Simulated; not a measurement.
# I2Sb2Se4Mn2, PBE: a self-consistent calculation at fixed positions

Program: an electronic-structure code (development build), plane waves with its own PAW datasets. The cell is a crystal's, with a point defect. It was generated, and needn't be a real material.

## Input

Lengths are in Å, energies in eV and positions fractional. Keys for the starting density, mixing and convergence are left out.

```yaml
crystal:
  lattice:
    - [-0.036984, 4.097938, 0.036861]
    - [6.815127, -2.109995, 0.153256]
    - [-0.031868, -0.094322, -10.325117]
  atoms:
    - { symbol: I, position: [0.334152, 0.707946, 0.921697] }
    - { symbol: I, position: [0.5692, 0.272568, 0.078835] }
    - { symbol: Sb, position: [0.257641, 0.598973, 0.299687] }
    - { symbol: Sb, position: [0.727033, 0.42674, 0.647021] }
    - { symbol: Se, position: [0.077933, 0.145573, 0.752062] }
    - { symbol: Se, position: [0.873429, 0.868322, 0.26615] }
    - { symbol: Mn, position: [0.303351, 0.771894, 0.540333] }
    - { symbol: Se, position: [0.675996, 0.281687, 0.419715] }
    - { symbol: Se, position: [0.948019, 0.955152, 0.515601] }
    - { symbol: Mn, position: [0.031711, 0.992606, 0.011777] }
kpoints:
  mp_grid: { grid: [5, 3, 2], shift: [0.5, 0.5, 0.5] }
magnetization:
  spin_polarized: false
scf:
  occupations: { method: fermi_dirac }
  lower_state_search: "off"
hamiltonian:
  pseudopotentials: { kind: paw }
  xc: pbe
basis:
  ecutwfc: 420
```

## Result

- Free energy: -57665.1303 eV per cell, -5766.5130 eV per atom (its zero depends on the PAW datasets)
- Energy extrapolated to zero smearing: -57664.8485 eV per cell
- Valence electrons: 158
- k-points at the start of the run: 15
- Spin: not polarised

Electrons near each atom are the smooth valence density's integral over a sphere (radii in Å: I 1.40, Sb 1.40, Se 1.40, Mn 1.40). The spheres may overlap, only waves up to 11 Å⁻¹ are summed, and the values aren't ionic charges.

| Atom | Electrons |
|---|---|
| I 1 | 15.02 |
| I 2 | 15.06 |
| Sb 3 | 12.91 |
| Sb 4 | 12.92 |
| Se 5 | 14.77 |
| Se 6 | 14.92 |
| Mn 7 | 14.33 |
| Se 8 | 14.91 |
| Se 9 | 15.03 |
| Mn 10 | 13.99 |

Long-wave Fourier components of the smooth valence density, as its integral over the cell times exp(-iG·r), in electrons:

| h k l | d, Å | Re | Im |
|---|---|---|---|
| 0 0 1 | 10.320 | -14.2 | -5.53 |
| 0 1 0 | 6.795 | 17.0 | 4.56 |
| 0 1 -1 | 5.751 | -4.87 | -5.50 |
| 0 1 1 | 5.602 | 13.6 | -3.06 |
| 0 0 2 | 5.160 | 20.1 | -0.58 |
| 0 1 -2 | 4.167 | 28.3 | 7.08 |
| 0 1 2 | 4.054 | 1.47 | 2.61 |
| 1 -1 0 | 3.942 | 5.10 | -7.20 |
| 1 0 0 | 3.903 | 14.4 | -0.94 |
| 1 -1 -1 | 3.695 | 14.0 | 0.25 |
| 1 0 -1 | 3.682 | -17.3 | -19.5 |
| 1 -1 1 | 3.671 | 7.45 | 3.46 |
| 1 0 1 | 3.620 | 5.01 | -7.69 |
| 0 0 3 | 3.440 | 12.7 | 5.47 |

This state isn't known to be the ground state.
